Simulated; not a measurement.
# BiKF6Rb2, r2SCAN: a self-consistent calculation at fixed positions

Program: an electronic-structure code (development build), plane waves with its own PAW datasets. The cell is a known structure type with other elements put in, then strained and with its atoms displaced. It was generated, and needn't be a real material.

## Input

Lengths are in Å, energies in eV and positions fractional. Keys for the starting density, mixing and convergence are left out.

```yaml
crystal:
  lattice:
    - [0.007541, 4.771477, 4.75639]
    - [4.768187, 0.010321, 4.753609]
    - [4.765314, 4.765823, 0.013194]
  atoms:
    - { symbol: Bi, position: [0.950261, 0.027054, 0.013374] }
    - { symbol: K, position: [0.493958, 0.48478, 0.459906] }
    - { symbol: F, position: [0.759529, 0.211794, 0.258548] }
    - { symbol: F, position: [0.275017, 0.760038, 0.171074] }
    - { symbol: F, position: [0.25929, 0.782724, 0.736583] }
    - { symbol: F, position: [0.732993, 0.279822, 0.760572] }
    - { symbol: F, position: [0.179628, 0.202872, 0.817231] }
    - { symbol: F, position: [0.789963, 0.773973, 0.252923] }
    - { symbol: Rb, position: [0.254017, 0.271202, 0.238086] }
    - { symbol: Rb, position: [0.773675, 0.732316, 0.73675] }
kpoints:
  mp_grid: { grid: [4, 4, 4], shift: [0.5, 0.0, 0.0] }
magnetization:
  spin_polarized: false
scf:
  occupations: { method: gaussian, width: 0.078 }
  lower_state_search: "off"
hamiltonian:
  pseudopotentials: { kind: paw }
  xc: r2scan
basis:
  ecutwfc: 500
```

## Result

- Free energy: -25376.5600 eV per cell, -2537.6560 eV per atom (its zero depends on the PAW datasets)
- Energy extrapolated to zero smearing: -25376.5600 eV per cell
- Valence electrons: 84
- k-points at the start of the run: 32
- Spin: not polarised

Electrons near each atom are the smooth valence density's integral over a sphere (radii in Å: Bi 1.40, K 1.40, F 0.96, Rb 1.40). The spheres may overlap, only waves up to 11 Å⁻¹ are summed, and the values aren't ionic charges.

| Atom | Electrons |
|---|---|
| Bi 1 | 13.08 |
| K 2 | 7.92 |
| F 3 | 6.78 |
| F 4 | 6.71 |
| F 5 | 6.68 |
| F 6 | 6.71 |
| F 7 | 6.81 |
| F 8 | 6.79 |
| Rb 9 | 7.42 |
| Rb 10 | 7.43 |

Long-wave Fourier components of the smooth valence density, as its integral over the cell times exp(-iG·r), in electrons:

| h k l | d, Å | Re | Im |
|---|---|---|---|
| 1 1 1 | 5.506 | 15.5 | -1.98 |
| 1 0 0 | 5.495 | 7.44 | 3.61 |
| 0 1 0 | 5.490 | 7.76 | -2.08 |
| 0 0 1 | 5.486 | 9.91 | -2.45 |
| 1 0 1 | 4.763 | 17.9 | -0.09 |
| 0 1 1 | 4.763 | 16.9 | -2.49 |
| 1 1 0 | 4.748 | 20.1 | -0.66 |
| 1 1 2 | 3.370 | 12.1 | -2.16 |
| 2 1 1 | 3.369 | 13.7 | 2.69 |
| 1 -1 0 | 3.366 | 11.3 | 3.02 |
| 1 2 1 | 3.366 | 13.6 | 0.63 |
| 1 0 -1 | 3.359 | 12.1 | -4.21 |
| 0 1 -1 | 3.357 | 13.8 | -1.72 |
| 2 1 2 | 2.876 | 5.79 | -2.79 |

This state isn't known to be the ground state.
